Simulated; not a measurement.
# SnMn3N, PBE +U with spin-orbit coupling: a self-consistent calculation at fixed positions

Program: an electronic-structure code (development build), plane waves with its own PAW datasets. The cell is strained, with displaced atoms. It was generated, and needn't be a real material.

## Input

Lengths are in Å, energies in eV and positions fractional. Keys for the starting density, mixing and convergence are left out.

```yaml
crystal:
  lattice:
    - [4.064585, -0.020938, -0.014717]
    - [-0.020938, 4.127219, 0.024492]
    - [-0.014717, 0.024492, 4.111277]
  atoms:
    - { symbol: Sn, position: [0.013485, 0.00894, 0.979284] }
    - { symbol: Mn, position: [0.041846, 0.544128, 0.507321], spin: 4.5, spin_axis: [0.99998, -0.00515, -0.00362] }
    - { symbol: Mn, position: [0.525432, 0.959362, 0.495897], spin: 4.5, spin_axis: [0.99998, -0.00515, -0.00362] }
    - { symbol: Mn, position: [0.506705, 0.454752, 0.983029], spin: 4.5, spin_axis: [0.99998, -0.00515, -0.00362] }
    - { symbol: "N", position: [0.526707, 0.524983, 0.468875] }
kpoints:
  mp_grid: { grid: [5, 4, 5], shift: [0.0, 0.0, 0.5] }
magnetization:
  noncollinear: true
  spin_orbit: true
scf:
  occupations: { method: fermi_dirac }
hamiltonian:
  pseudopotentials: { kind: paw_fr }
  xc: pbe
  hubbard:
    projectors: all-electron-ortho-atomic
    sites: [{ species: Mn, l: d, u_eff: 6.46 }]
basis:
  ecutwfc: 420
```

## Result

- Free energy: -18099.0411 eV per cell, -3619.8082 eV per atom (its zero depends on the PAW datasets)
- Energy extrapolated to zero smearing: -18099.0160 eV per cell
- Valence electrons: 64
- k-points at the start of the run: 100
- Spin: spinor wavefunctions
- Total spin moment of the cell: about (1.0, -0.2, 0.3) μB

Electrons near each atom are the smooth valence density's integral over a sphere (radii in Å: Sn 1.40, Mn 1.40, N 1.02). The spheres may overlap, only waves up to 11 Å⁻¹ are summed, and the values aren't ionic charges. The spin moments are the program's own, under a smooth weight round each atom that overlaps its neighbours', so an atom can show some of a neighbour's spin and they needn't add up to the total.

| Atom | Electrons | Spin moment (x, y, z), μB |
|---|---|---|
| Sn 1 | 12.63 | -0.02, 0.02, -0.01 |
| Mn 2 | 14.55 | -3.70, 1.19, -0.88 |
| Mn 3 | 14.76 | 1.36, -3.62, 0.54 |
| Mn 4 | 14.45 | 3.30, 2.17, 0.67 |
| N 5 | 5.17 | 0.05, -0.10, 0.02 |

Eigenvalues of the Hubbard occupation matrices (spin and orbital together):

- Mn 2 3d: 0.04 0.06 0.07 0.11 0.19 0.95 0.98 0.98 0.99 0.99
- Mn 3 3d: 0.04 0.08 0.08 0.12 0.22 0.93 0.98 0.99 0.99 0.99
- Mn 4 3d: 0.04 0.06 0.07 0.12 0.17 0.95 0.98 0.99 0.99 0.99

Long-wave Fourier components of the smooth valence density, as its integral over the cell times exp(-iG·r), in electrons:

| h k l | d, Å | Re | Im |
|---|---|---|---|
| 0 1 0 | 4.127 | -5.27 | 3.04 |
| 0 0 1 | 4.111 | -5.96 | 2.06 |
| 1 0 0 | 4.064 | -6.10 | -0.89 |
| 0 1 1 | 2.930 | 1.87 | -9.27 |
| 1 -1 0 | 2.911 | 1.56 | 0.42 |
| 1 0 -1 | 2.901 | 0.99 | -1.10 |
| 0 1 -1 | 2.895 | 1.02 | -9.09 |
| 1 1 0 | 2.881 | 2.14 | 4.48 |
| 1 0 1 | 2.880 | 1.59 | 1.52 |
| 1 -1 -1 | 2.391 | 28.5 | -7.39 |
| 1 1 1 | 2.363 | 27.8 | -0.50 |
| 1 -1 1 | 2.361 | 29.0 | -5.38 |
| 1 1 -1 | 2.356 | 28.8 | -2.66 |
| 0 2 0 | 2.063 | 27.4 | 2.60 |

This state isn't known to be the ground state.
